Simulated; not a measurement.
# Si2Ag2Li, PBE: a self-consistent calculation at fixed positions

Program: an electronic-structure code (development build), plane waves with its own PAW datasets. The cell is a known structure type with other elements put in, at an estimated volume. It was generated, and needn't be a real material.

## Input

Lengths are in Å, energies in eV and positions fractional. Keys for the starting density, mixing and convergence are left out.

```yaml
crystal:
  lattice:
    - [0.0, 4.057288, 0.0]
    - [4.057288, 0.0, 0.0]
    - [2.028644, 2.028644, -4.853925]
  atoms:
    - { symbol: Si, position: [0.389, 0.389, 0.222] }
    - { symbol: Si, position: [0.611, 0.611, 0.778] }
    - { symbol: Ag, position: [0.75, 0.25, 0.5] }
    - { symbol: Ag, position: [0.25, 0.75, 0.5] }
    - { symbol: Li, position: [0.0, 0.0, 0.0] }
kpoints:
  mp_grid: { grid: [5, 5, 4], shift: [0.0, 0.0, 0.0] }
magnetization:
  spin_polarized: false
scf:
  occupations: { method: fermi_dirac, width: 0.0651 }
  lower_state_search: "off"
hamiltonian:
  pseudopotentials: { kind: paw }
  xc: pbe
basis:
  ecutwfc: 420
```

## Result

- Free energy: -16656.5096 eV per cell, -3331.3019 eV per atom (its zero depends on the PAW datasets)
- Energy extrapolated to zero smearing: -16656.4959 eV per cell
- Valence electrons: 49
- k-points at the start of the run: 33
- Spin: not polarised

Electrons near each atom are the smooth valence density's integral over a sphere (radii in Å: Si 1.40, Ag 1.40, Li 1.40). The spheres may overlap, only waves up to 11 Å⁻¹ are summed, and the values aren't ionic charges.

| Atom | Electrons |
|---|---|
| Si 1 | 3.80 |
| Si 2 | 3.80 |
| Ag 3 | 18.46 |
| Ag 4 | 18.46 |
| Li 5 | 2.51 |

Long-wave Fourier components of the smooth valence density, as its integral over the cell times exp(-iG·r), in electrons:

| h k l | d, Å | Re | Im |
|---|---|---|---|
| 0 0 1 | 4.854 | -28.8 | 0.00 |
| 0 1 0 | 3.744 | -0.70 | 0.00 |
| 0 1 1 | 3.744 | -0.70 | 0.00 |
| 1 0 0 | 3.744 | -0.70 | 0.00 |
| 1 0 1 | 3.744 | -0.70 | 0.00 |
| 1 1 1 | 2.869 | -20.7 | 0.00 |
| 1 -1 0 | 2.869 | -20.7 | 0.00 |
| 0 1 2 | 2.530 | 2.14 | 0.00 |
| 0 1 -1 | 2.530 | 2.14 | 0.00 |
| 1 0 2 | 2.530 | 2.14 | 0.00 |
| 1 0 -1 | 2.530 | 2.14 | 0.00 |
| 1 1 0 | 2.470 | 23.1 | 0.00 |
| 1 1 2 | 2.470 | 23.1 | 0.00 |
| 1 -1 1 | 2.470 | 23.1 | 0.00 |

This state isn't known to be the ground state.
